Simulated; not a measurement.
# Ba4OIr2, a composed functional: a self-consistent calculation at fixed positions

Program: an electronic-structure code (development build), plane waves with its own PAW datasets. The cell is a known structure type with other elements put in, then strained and with its atoms displaced. It was generated, and needn't be a real material.

## Input

Lengths are in Å, energies in eV and positions fractional. Keys for the starting density, mixing and convergence are left out.

```yaml
crystal:
  lattice:
    - [-0.045137, 4.709003, -0.02903]
    - [4.835064, -0.045137, 0.08305]
    - [2.249301, 2.382849, -8.455137]
  atoms:
    - { symbol: Ba, position: [0.325121, 0.343455, 0.350607] }
    - { symbol: Ba, position: [0.687088, 0.666507, 0.652697] }
    - { symbol: O, position: [0.499225, 0.497682, 0.001523] }
    - { symbol: Ir, position: [0.139055, 0.132751, 0.723981] }
    - { symbol: Ir, position: [0.855209, 0.856325, 0.275237] }
    - { symbol: Ba, position: [0.513204, 0.994194, 0.991688] }
    - { symbol: Ba, position: [0.987528, 0.513418, 0.003588] }
kpoints:
  mp_grid: { grid: [4, 4, 2], shift: [0.5, 0.5, 0.0] }
magnetization:
  spin_polarized: false
scf:
  occupations: { method: gaussian, width: 0.0798 }
  lower_state_search: "off"
hamiltonian:
  pseudopotentials: { kind: paw }
  xc:
    exchange: { pbe: { weight: 1.0, kappa: 0.814, mu: 0.1791 } }
    correlation: lyp
basis:
  ecutwfc: 420
```

## Result

- Free energy: -47902.6026 eV per cell, -6843.2289 eV per atom (its zero depends on the PAW datasets)
- Energy extrapolated to zero smearing: -47902.6026 eV per cell
- Valence electrons: 80
- k-points at the start of the run: 16
- Spin: not polarised

Electrons near each atom are the smooth valence density's integral over a sphere (radii in Å: Ba 1.40, O 0.95, Ir 1.40). The spheres may overlap, only waves up to 11 Å⁻¹ are summed, and the values aren't ionic charges.

| Atom | Electrons |
|---|---|
| Ba 1 | 7.40 |
| Ba 2 | 7.40 |
| O 3 | 5.78 |
| Ir 4 | 15.89 |
| Ir 5 | 15.88 |
| Ba 6 | 7.59 |
| Ba 7 | 7.62 |

Long-wave Fourier components of the smooth valence density, as its integral over the cell times exp(-iG·r), in electrons:

| h k l | d, Å | Re | Im |
|---|---|---|---|
| 0 0 1 | 8.478 | 7.95 | 0.28 |
| 0 1 0 | 4.690 | 5.80 | 1.49 |
| 0 1 1 | 4.606 | 7.62 | 2.03 |
| 1 0 1 | 4.550 | 6.74 | 1.22 |
| 1 0 0 | 4.523 | 6.53 | 1.44 |
| 0 0 2 | 4.239 | -11.8 | 0.19 |
| 0 1 -1 | 3.736 | -16.4 | -0.77 |
| 1 0 2 | 3.638 | -15.9 | -0.88 |
| 0 1 2 | 3.612 | -16.3 | 0.01 |
| 1 0 -1 | 3.597 | -16.5 | 0.43 |
| 1 -1 0 | 3.404 | 27.4 | -0.66 |
| 1 1 1 | 3.341 | 26.9 | 0.75 |
| 1 -1 1 | 3.195 | -9.49 | -0.27 |
| 1 1 0 | 3.125 | -10.7 | 0.36 |

This state isn't known to be the ground state.
